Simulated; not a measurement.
# Ta6Al2C4, r2SCAN: a self-consistent calculation at fixed positions

Program: an electronic-structure code (development build), plane waves with its own PAW datasets. The cell matches entry 4307744 of the Crystallography Open Database, at 1.046 times its volume per atom.

## Input

Lengths are in Å, energies in eV and positions fractional. Keys for the starting density, mixing and convergence are left out.

```yaml
crystal:
  lattice:
    - [1.568429, 2.716597, 0.0]
    - [-1.568429, 2.716597, 0.0]
    - [0.0, 0.0, 19.425802]
  atoms:
    - { symbol: Ta, position: [0.3333, 0.3334, 0.13418] }
    - { symbol: Ta, position: [0.6666, 0.6667, 0.63418] }
    - { symbol: Ta, position: [0.3333, 0.3334, 0.36582] }
    - { symbol: Ta, position: [0.6667, 0.6667, 0.86582] }
    - { symbol: Ta, position: [0.0, 0.0, 0.5] }
    - { symbol: Ta, position: [0.0, 0.0, 0.0] }
    - { symbol: Al, position: [0.0, 0.0, 0.75] }
    - { symbol: Al, position: [0.0, 0.0, 0.25] }
    - { symbol: C, position: [0.6667, 0.6666, 0.0683] }
    - { symbol: C, position: [0.3334, 0.3333, 0.5683] }
    - { symbol: C, position: [0.6667, 0.6666, 0.4317] }
    - { symbol: C, position: [0.3333, 0.3333, 0.9317] }
kpoints:
  mp_grid: { grid: [7, 7, 1], shift: [0.0, 0.0, 0.0] }
magnetization:
  spin_polarized: false
scf:
  occupations: { method: fermi_dirac, width: 0.0781 }
  lower_state_search: "off"
hamiltonian:
  pseudopotentials: { kind: paw }
  xc: r2scan
basis:
  ecutwfc: 500
```

## Result

- Free energy: -61760.9606 eV per cell, -5146.7467 eV per atom (its zero depends on the PAW datasets)
- Energy extrapolated to zero smearing: -61760.9221 eV per cell
- Valence electrons: 100
- k-points at the start of the run: 16
- Spin: not polarised

Electrons near each atom are the smooth valence density's integral over a sphere (radii in Å: Ta 1.40, Al 1.40, C 1.06). The spheres may overlap, only waves up to 11 Å⁻¹ are summed, and the values aren't ionic charges.

| Atom | Electrons |
|---|---|
| Ta 1 | 11.34 |
| Ta 2 | 11.34 |
| Ta 3 | 11.34 |
| Ta 4 | 11.34 |
| Ta 5 | 11.50 |
| Ta 6 | 11.50 |
| Al 7 | 2.12 |
| Al 8 | 2.12 |
| C 9 | 4.07 |
| C 10 | 4.07 |
| C 11 | 4.07 |
| C 12 | 4.07 |

Long-wave Fourier components of the smooth valence density, as its integral over the cell times exp(-iG·r), in electrons:

| h k l | d, Å | Re | Im |
|---|---|---|---|
| 0 0 2 | 9.713 | 23.3 | 0.00 |
| 0 0 4 | 4.856 | -17.3 | 0.00 |
| 0 0 6 | 3.238 | 13.9 | 0.00 |
| 0 1 0 | 2.717 | -3.66 | 0.00 |
| 1 1 0 | 2.717 | -3.65 | 0.00 |
| 1 0 0 | 2.717 | -3.65 | 0.00 |
| 0 1 1 | 2.690 | -11.6 | 0.01 |
| 0 1 -1 | 2.690 | 11.6 | -0.01 |
| 1 1 1 | 2.690 | 11.6 | 0.00 |
| 1 1 -1 | 2.690 | -11.6 | 0.00 |
| 1 0 1 | 2.690 | -11.6 | 0.00 |
| 1 0 -1 | 2.690 | 11.6 | 0.00 |
| 0 1 2 | 2.616 | 9.06 | 0.00 |
| 0 1 -2 | 2.616 | 9.06 | 0.00 |

This state isn't known to be the ground state.
